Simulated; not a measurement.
# Pr2O2Te, a composed functional +U: a self-consistent calculation at fixed positions

Program: an electronic-structure code (development build), plane waves with its own PAW datasets. The cell matches entry 1522147 of the Crystallography Open Database, at 1.005 times its volume per atom.

## Input

Lengths are in Å, energies in eV and positions fractional. Keys for the starting density, mixing and convergence are left out.

```yaml
crystal:
  lattice:
    - [0.0, 4.062798, 0.0]
    - [4.062798, 0.0, 0.0]
    - [2.031399, 2.031399, -6.439458]
  atoms:
    - { symbol: Pr, position: [0.34094, 0.34094, 0.31812] }
    - { symbol: Pr, position: [0.65906, 0.65906, 0.68188] }
    - { symbol: O, position: [0.25, 0.75, 0.5] }
    - { symbol: O, position: [0.75, 0.25, 0.5] }
    - { symbol: Te, position: [0.0, 0.0, 0.0] }
kpoints:
  mp_grid: { grid: [5, 5, 3], shift: [0.0, 0.0, 0.0] }
magnetization:
  spin_polarized: false
scf:
  occupations: { method: fermi_dirac }
hamiltonian:
  pseudopotentials: { kind: paw }
  xc: { exchange: { slater: 0.85, pbe: 0.15 }, correlation: pbesol }
  hubbard:
    projectors: all-electron-ortho-atomic
    sites: [{ species: Pr, l: f, u_eff: 3.08 }]
basis:
  ecutwfc: 420
```

## Result

- Free energy: -21384.9537 eV per cell, -4276.9907 eV per atom (its zero depends on the PAW datasets)
- Energy extrapolated to zero smearing: -21384.9529 eV per cell
- Valence electrons: 54
- k-points at the start of the run: 38 (the crystal's symmetry wasn't imposed)
- Spin: not polarised

Electrons near each atom are the smooth valence density's integral over a sphere (radii in Å: Pr 1.40, O 0.95, Te 1.40). The spheres may overlap, only waves up to 11 Å⁻¹ are summed, and the values aren't ionic charges.

| Atom | Electrons |
|---|---|
| Pr 1 | 10.43 |
| Pr 2 | 10.43 |
| O 3 | 5.65 |
| O 4 | 5.65 |
| Te 5 | 14.14 |

Eigenvalues of the Hubbard occupation matrices (for one spin):

- Pr 1 4f: 0.01 0.02 0.03 0.03 0.03 0.04 0.98
- Pr 2 4f: 0.01 0.02 0.03 0.03 0.03 0.04 0.98

Long-wave Fourier components of the smooth valence density, as its integral over the cell times exp(-iG·r), in electrons:

| h k l | d, Å | Re | Im |
|---|---|---|---|
| 0 0 1 | 6.439 | -6.01 | 0.00 |
| 0 1 0 | 3.875 | 3.33 | -0.01 |
| 0 1 1 | 3.875 | 3.34 | 0.00 |
| 1 0 0 | 3.875 | 3.33 | 0.01 |
| 1 0 1 | 3.875 | 3.34 | 0.00 |
| 0 0 2 | 3.220 | 11.3 | 0.00 |
| 0 1 2 | 2.951 | 20.0 | -0.02 |
| 0 1 -1 | 2.951 | 20.1 | 0.01 |
| 1 0 2 | 2.951 | 20.0 | 0.02 |
| 1 0 -1 | 2.951 | 20.1 | -0.01 |
| 1 1 1 | 2.873 | 10.7 | 0.00 |
| 1 -1 0 | 2.873 | 10.7 | 0.03 |
| 1 1 0 | 2.624 | 12.6 | 0.00 |
| 1 1 2 | 2.624 | 12.6 | 0.00 |

This state isn't known to be the ground state.
